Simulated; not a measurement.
# O8Ni2Be4, a composed functional: a self-consistent calculation at fixed positions

Program: an electronic-structure code (development build), plane waves with its own PAW datasets. The cell is a known structure type with other elements put in, at an estimated volume. It was generated, and needn't be a real material.

## Input

Lengths are in Å, energies in eV and positions fractional. Keys for the starting density, mixing and convergence are left out.

```yaml
crystal:
  lattice:
    - [0.0, 3.976276, 3.976276]
    - [3.976276, 0.0, 3.976276]
    - [3.976276, 3.976276, 0.0]
  atoms:
    - { symbol: O, position: [0.385, 0.385, 0.385] }
    - { symbol: O, position: [0.405, 0.865, 0.865] }
    - { symbol: O, position: [0.385, 0.385, 0.845] }
    - { symbol: O, position: [0.865, 0.405, 0.865] }
    - { symbol: O, position: [0.845, 0.385, 0.385] }
    - { symbol: O, position: [0.865, 0.865, 0.865] }
    - { symbol: O, position: [0.385, 0.845, 0.385] }
    - { symbol: O, position: [0.865, 0.865, 0.405] }
    - { symbol: Ni, position: [0.0, 0.0, 0.0] }
    - { symbol: Ni, position: [0.25, 0.25, 0.25] }
    - { symbol: Be, position: [0.625, 0.625, 0.625] }
    - { symbol: Be, position: [0.125, 0.625, 0.625] }
    - { symbol: Be, position: [0.625, 0.625, 0.125] }
    - { symbol: Be, position: [0.625, 0.125, 0.625] }
kpoints:
  mp_grid: { grid: [4, 4, 4], shift: [0.0, 0.0, 0.0] }
magnetization:
  spin_polarized: false
scf:
  occupations: { method: fermi_dirac, width: 0.0213 }
  lower_state_search: "off"
hamiltonian:
  pseudopotentials: { kind: paw }
  xc: { exchange: r2scan, correlation: pbesol }
basis:
  ecutwfc: 500
```

## Result

- Free energy: -16632.9095 eV per cell, -1188.0650 eV per atom (its zero depends on the PAW datasets)
- Energy extrapolated to zero smearing: -16632.9013 eV per cell
- Valence electrons: 92
- k-points at the start of the run: 8
- Spin: not polarised

Electrons near each atom are the smooth valence density's integral over a sphere (radii in Å: O 0.95, Ni 1.38, Be 1.31). The spheres may overlap, only waves up to 11 Å⁻¹ are summed, and the values aren't ionic charges.

| Atom | Electrons |
|---|---|
| O 1 | 5.69 |
| O 2 | 5.69 |
| O 3 | 5.69 |
| O 4 | 5.69 |
| O 5 | 5.69 |
| O 6 | 5.69 |
| O 7 | 5.69 |
| O 8 | 5.69 |
| Ni 9 | 18.18 |
| Ni 10 | 18.18 |
| Be 11 | 2.47 |
| Be 12 | 2.47 |
| Be 13 | 2.47 |
| Be 14 | 2.47 |

Long-wave Fourier components of the smooth valence density, as its integral over the cell times exp(-iG·r), in electrons:

| h k l | d, Å | Re | Im |
|---|---|---|---|
| 0 0 1 | 4.591 | 11.2 | -11.2 |
| 0 1 0 | 4.591 | 11.2 | -11.2 |
| 1 0 0 | 4.591 | 11.2 | -11.2 |
| 1 1 1 | 4.591 | 11.2 | 11.2 |
| 0 1 -1 | 2.812 | 26.3 | 0.00 |
| 1 0 -1 | 2.812 | 26.3 | 0.00 |
| 1 1 2 | 2.812 | 26.3 | 0.00 |
| 1 2 1 | 2.812 | 26.3 | 0.00 |
| 1 -1 0 | 2.812 | 26.3 | 0.00 |
| 2 1 1 | 2.812 | 26.3 | 0.00 |
| 0 1 2 | 2.398 | 11.5 | 11.5 |
| 0 2 1 | 2.398 | 11.5 | 11.5 |
| 1 0 2 | 2.398 | 11.5 | 11.5 |
| 1 1 -1 | 2.398 | 11.5 | -11.5 |

This state isn't known to be the ground state.
